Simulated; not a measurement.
# Sr4Cu20, a composed functional: a self-consistent calculation at fixed positions

Program: an electronic-structure code (development build), plane waves with its own PAW datasets. The cell is a slab in vacuum. It was generated, and needn't be a real material.

## Input

Lengths are in Å, energies in eV and positions fractional. Keys for the starting density, mixing and convergence are left out.

```yaml
crystal:
  lattice:
    - [5.074343, 0.0, 0.0]
    - [2.537149, 4.394586, 0.0]
    - [0.0, 0.0, 31.36440674]
  atoms:
    - { symbol: Sr, position: [0.998657, 0.01487, 0.27100784] }
    - { symbol: Sr, position: [0.996393, 0.004664, 0.4062114] }
    - { symbol: Sr, position: [0.004308, 0.987124, 0.53259102] }
    - { symbol: Sr, position: [0.986415, 0.998239, 0.66354442] }
    - { symbol: Cu, position: [0.328127, 0.345338, 0.27186008] }
    - { symbol: Cu, position: [0.341417, 0.335731, 0.40225727] }
    - { symbol: Cu, position: [0.319654, 0.336719, 0.53084793] }
    - { symbol: Cu, position: [0.331112, 0.343809, 0.66346812] }
    - { symbol: Cu, position: [0.673777, 0.656273, 0.27433037] }
    - { symbol: Cu, position: [0.650309, 0.666239, 0.40829189] }
    - { symbol: Cu, position: [0.682072, 0.675768, 0.53037539] }
    - { symbol: Cu, position: [0.66127, 0.651127, 0.66459249] }
    - { symbol: Cu, position: [0.505331, 0.508889, 0.33652269] }
    - { symbol: Cu, position: [0.5015, 0.468163, 0.46559142] }
    - { symbol: Cu, position: [0.528966, 0.495452, 0.59882481] }
    - { symbol: Cu, position: [0.515564, 0.482824, 0.72845894] }
    - { symbol: Cu, position: [0.515647, 0.978048, 0.33624505] }
    - { symbol: Cu, position: [0.502518, 0.99398, 0.47182738] }
    - { symbol: Cu, position: [0.508855, 0.991667, 0.5966248] }
    - { symbol: Cu, position: [0.504002, 0.997041, 0.72650256] }
    - { symbol: Cu, position: [0.997633, 0.501649, 0.33862525] }
    - { symbol: Cu, position: [0.996504, 0.49901, 0.46670383] }
    - { symbol: Cu, position: [0.000515, 0.492618, 0.6034988] }
    - { symbol: Cu, position: [0.008221, 0.48672, 0.72899216] }
kpoints:
  mp_grid: { grid: [4, 4, 1], shift: [0.0, 0.0, 0.0] }
magnetization:
  spin_polarized: false
scf:
  occupations: { method: methfessel_paxton, width: 0.1355 }
  lower_state_search: "off"
hamiltonian:
  pseudopotentials: { kind: paw }
  xc: { exchange: b88, correlation: none }
efield:
  axis: 3
  dipole_correction: true
basis:
  ecutwfc: 420
```

## Result

- Free energy: -145940.2670 eV per cell, -6080.8445 eV per atom (its zero depends on the PAW datasets)
- Energy extrapolated to zero smearing: -145940.2633 eV per cell
- Valence electrons: 420
- k-points at the start of the run: 10
- Spin: not polarised

Electrons near each atom are the smooth valence density's integral over a sphere (radii in Å: Sr 1.40, Cu 1.40). The spheres may overlap, only waves up to 11 Å⁻¹ are summed, and the values aren't ionic charges.

| Atom | Electrons |
|---|---|
| Sr 1 | 8.12 |
| Sr 2 | 8.22 |
| Sr 3 | 8.21 |
| Sr 4 | 8.21 |
| Cu 5 | 18.47 |
| Cu 6 | 18.74 |
| Cu 7 | 18.73 |
| Cu 8 | 18.76 |
| Cu 9 | 18.57 |
| Cu 10 | 18.75 |
| Cu 11 | 18.75 |
| Cu 12 | 18.78 |
| Cu 13 | 18.75 |
| Cu 14 | 18.84 |
| Cu 15 | 18.74 |
| Cu 16 | 18.53 |
| Cu 17 | 18.73 |
| Cu 18 | 18.86 |
| Cu 19 | 18.73 |
| Cu 20 | 18.54 |
| Cu 21 | 18.72 |
| Cu 22 | 18.87 |
| Cu 23 | 18.75 |
| Cu 24 | 18.50 |

Long-wave Fourier components of the smooth valence density, as the integral over the cell of the density times exp(-iG·r), in electrons:

| h k l | d, Å | Re | Im |
|---|---|---|---|
| 0 0 1 | 31.364 | -257 | 5.90 |
| 0 0 2 | 15.682 | -16.7 | 0.70 |
| 0 0 3 | 10.455 | 85.2 | -8.57 |
| 0 0 4 | 7.841 | 21.1 | 3.54 |
| 0 0 5 | 6.273 | -58.9 | 1.99 |
| 0 0 6 | 5.227 | -14.5 | 12.5 |
| 0 0 7 | 4.481 | 39.5 | -36.0 |
| 0 1 0 | 4.395 | -110 | -2.32 |
| 1 0 0 | 4.394 | -105 | 8.17 |
| 1 1 0 | 4.394 | -104 | -2.72 |
| 0 1 1 | 4.352 | 70.0 | -2.46 |
| 0 1 -1 | 4.352 | 61.4 | 3.08 |
| 1 0 1 | 4.352 | 62.9 | -7.84 |
| 1 0 -1 | 4.352 | 66.6 | -3.23 |

This state isn't known to be the ground state.
